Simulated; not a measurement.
# CsF, r2SCAN: a self-consistent calculation at fixed positions

Program: an electronic-structure code (development build), plane waves with its own PAW datasets. The cell is a known structure type with other elements put in, then strained and with its atoms displaced. It was generated, and needn't be a real material.

## Input

Lengths are in Å, energies in eV and positions fractional. Keys for the starting density, mixing and convergence are left out.

```yaml
crystal:
  lattice:
    - [0.000596, 3.038069, 3.050399]
    - [3.082111, 0.003675, 3.04732]
    - [3.099936, 3.052816, -0.014151]
  atoms:
    - { symbol: Cs, position: [0.031028, 0.011386, 0.006093] }
    - { symbol: F, position: [0.480458, 0.525288, 0.518496] }
kpoints:
  mp_grid: { grid: [5, 5, 5], shift: [0.5, 0.5, 0.0] }
magnetization:
  spin_polarized: false
scf:
  occupations: { method: fermi_dirac }
  lower_state_search: "off"
hamiltonian:
  pseudopotentials: { kind: paw }
  xc: r2scan
basis:
  ecutwfc: 500
```

## Result

- Free energy: -6498.4679 eV per cell, -3249.2340 eV per atom (its zero depends on the PAW datasets)
- Energy extrapolated to zero smearing: -6498.4679 eV per cell
- Valence electrons: 16
- k-points at the start of the run: 63
- Spin: not polarised

Electrons near each atom are the smooth valence density's integral over a sphere (radii in Å: Cs 1.40, F 0.96). The spheres may overlap, only waves up to 11 Å⁻¹ are summed, and the values aren't ionic charges.

| Atom | Electrons |
|---|---|
| Cs 1 | 6.69 |
| F 2 | 6.69 |

Long-wave Fourier components of the smooth valence density, as the integral over the cell of the density times exp(-iG·r), in electrons:

| h k l | d, Å | Re | Im |
|---|---|---|---|
| 0 0 1 | 3.555 | -2.03 | 0.55 |
| 1 1 1 | 3.533 | -2.20 | -0.27 |
| 1 0 0 | 3.532 | -2.12 | -1.50 |
| 0 1 0 | 3.528 | -2.03 | 0.67 |
| 0 1 1 | 3.091 | 8.69 | -1.91 |
| 1 1 0 | 3.056 | 8.70 | -1.03 |
| 1 0 1 | 3.043 | 8.70 | -0.68 |
| 1 0 -1 | 2.179 | 5.26 | 0.87 |
| 1 1 2 | 2.175 | 5.17 | -1.50 |
| 1 2 1 | 2.167 | 5.07 | -1.70 |
| 1 -1 0 | 2.162 | 5.14 | 1.08 |
| 0 1 -1 | 2.160 | 5.31 | -0.22 |
| 2 1 1 | 2.153 | 5.16 | -0.59 |
| 0 1 2 | 1.866 | -3.08 | 1.35 |

This state isn't known to be the ground state.
